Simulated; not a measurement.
# Hf2Ni4B4, PBE: a self-consistent calculation at fixed positions

Program: an electronic-structure code (development build), plane waves with its own PAW datasets. The cell is disordered. It was generated, and needn't be a real material.

## Input

Lengths are in Å, energies in eV and positions fractional. Keys for the starting density, mixing and convergence are left out.

```yaml
crystal:
  lattice:
    - [5.222259, 0.538716, -0.483474]
    - [-0.058319, 4.583251, -0.188781]
    - [0.222115, 0.488549, 4.604659]
  atoms:
    - { symbol: Hf, position: [0.2716, 0.39365, 0.190717] }
    - { symbol: Hf, position: [0.78368, 0.263034, 0.997131] }
    - { symbol: Ni, position: [0.373034, 0.190039, 0.706891] }
    - { symbol: Ni, position: [0.052087, 0.845443, 0.538156] }
    - { symbol: Ni, position: [0.617017, 0.534048, 0.53243] }
    - { symbol: Ni, position: [0.533956, 0.768176, 0.938803] }
    - { symbol: B, position: [0.120954, 0.847379, 0.968747] }
    - { symbol: B, position: [0.40007, 0.906616, 0.389882] }
    - { symbol: B, position: [0.726252, 0.867885, 0.297195] }
    - { symbol: B, position: [0.994879, 0.396431, 0.572783] }
kpoints:
  mp_grid: { grid: [4, 4, 4], shift: [0.0, 0.5, 0.0] }
magnetization:
  spin_polarized: false
scf:
  occupations: { method: fermi_dirac }
  lower_state_search: "off"
hamiltonian:
  pseudopotentials: { kind: paw }
  xc: pbe
basis:
  ecutwfc: 420
```

## Result

- Free energy: -55422.0687 eV per cell, -5542.2069 eV per atom (its zero depends on the PAW datasets)
- Energy extrapolated to zero smearing: -55421.9634 eV per cell
- Valence electrons: 136
- k-points at the start of the run: 32
- Spin: not polarised

Electrons near each atom are the smooth valence density's integral over a sphere (radii in Å: Hf 1.40, Ni 1.38, B 1.15). The spheres may overlap, only waves up to 11 Å⁻¹ are summed, and the values aren't ionic charges.

| Atom | Electrons |
|---|---|
| Hf 1 | 24.51 |
| Hf 2 | 24.41 |
| Ni 3 | 18.38 |
| Ni 4 | 18.10 |
| Ni 5 | 18.53 |
| Ni 6 | 18.24 |
| B 7 | 2.70 |
| B 8 | 3.10 |
| B 9 | 3.09 |
| B 10 | 2.85 |

Long-wave Fourier components of the smooth valence density, as its integral over the cell times exp(-iG·r), in electrons:

| h k l | d, Å | Re | Im |
|---|---|---|---|
| 1 0 0 | 5.245 | -20.5 | -3.38 |
| 0 0 1 | 4.623 | 6.77 | 6.44 |
| 0 1 0 | 4.557 | -14.8 | -14.1 |
| 1 1 0 | 3.615 | 9.04 | -1.60 |
| 1 0 -1 | 3.537 | -0.57 | 21.0 |
| 1 0 1 | 3.403 | -18.0 | 1.94 |
| 0 1 1 | 3.360 | -4.65 | -3.28 |
| 1 -1 0 | 3.288 | 16.2 | -3.79 |
| 0 1 -1 | 3.142 | 4.17 | -34.1 |
| 1 1 1 | 2.885 | 11.3 | -8.01 |
| 1 1 -1 | 2.812 | -16.6 | -8.07 |
| 1 -1 -1 | 2.777 | -47.8 | 41.2 |
| 2 0 0 | 2.623 | -6.65 | -2.46 |
| 1 -1 1 | 2.592 | -2.93 | 34.0 |

This state isn't known to be the ground state.
